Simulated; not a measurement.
# Cs2CdCl4, r2SCAN: a self-consistent calculation at fixed positions

Program: an electronic-structure code (development build), plane waves with its own PAW datasets. The cell is disordered. It was generated, and needn't be a real material.

## Input

Lengths are in Å, energies in eV and positions fractional. Keys for the starting density, mixing and convergence are left out.

```yaml
crystal:
  lattice:
    - [5.804009, 0.075856, -0.703394]
    - [0.424461, 6.468692, 0.429292]
    - [0.207025, -0.045138, 6.315354]
  atoms:
    - { symbol: Cs, position: [0.794748, 0.518885, 0.363818] }
    - { symbol: Cs, position: [0.507426, 0.174907, 0.863648] }
    - { symbol: Cd, position: [0.343574, 0.945816, 0.366319] }
    - { symbol: Cl, position: [0.730781, 0.683323, 0.848491] }
    - { symbol: Cl, position: [0.038454, 0.940506, 0.007928] }
    - { symbol: Cl, position: [0.343646, 0.65845, 0.985326] }
    - { symbol: Cl, position: [0.891816, 0.007658, 0.459917] }
kpoints:
  mp_grid: { grid: [3, 3, 3], shift: [0.0, 0.0, 0.0] }
magnetization:
  spin_polarized: false
scf:
  occupations: { method: tetrahedron }
  lower_state_search: "off"
hamiltonian:
  pseudopotentials: { kind: paw }
  xc: r2scan
basis:
  ecutwfc: 500
```

## Result

- Free energy: -23980.5464 eV per cell, -3425.7923 eV per atom (its zero depends on the PAW datasets)
- Valence electrons: 66
- k-points at the start of the run: 14
- Spin: not polarised

Electrons near each atom are the smooth valence density's integral over a sphere (radii in Å: Cs 1.40, Cd 1.40, Cl 1.28). The spheres may overlap, only waves up to 11 Å⁻¹ are summed, and the values aren't ionic charges.

| Atom | Electrons |
|---|---|
| Cs 1 | 6.69 |
| Cs 2 | 6.69 |
| Cd 3 | 18.54 |
| Cl 4 | 6.17 |
| Cl 5 | 6.20 |
| Cl 6 | 6.16 |
| Cl 7 | 6.19 |

Long-wave Fourier components of the smooth valence density, as its integral over the cell times exp(-iG·r), in electrons:

| h k l | d, Å | Re | Im |
|---|---|---|---|
| 0 1 0 | 6.466 | 19.5 | 13.5 |
| 0 0 1 | 6.280 | -2.17 | -9.60 |
| 1 0 0 | 5.808 | -7.93 | -4.78 |
| 0 1 1 | 4.665 | -5.84 | -7.21 |
| 1 1 0 | 4.493 | 1.89 | -15.0 |
| 1 0 -1 | 4.475 | 9.09 | 0.43 |
| 0 1 -1 | 4.360 | -13.4 | 11.3 |
| 1 -1 0 | 4.167 | -5.33 | -15.0 |
| 1 0 1 | 4.080 | -9.48 | 0.42 |
| 1 1 -1 | 3.697 | 19.7 | 12.7 |
| 1 -1 -1 | 3.663 | 14.1 | -5.95 |
| 1 1 1 | 3.612 | -8.46 | 10.2 |
| 1 -1 1 | 3.309 | 2.47 | 13.7 |
| 0 2 0 | 3.233 | 15.1 | 1.03 |

This state isn't known to be the ground state.
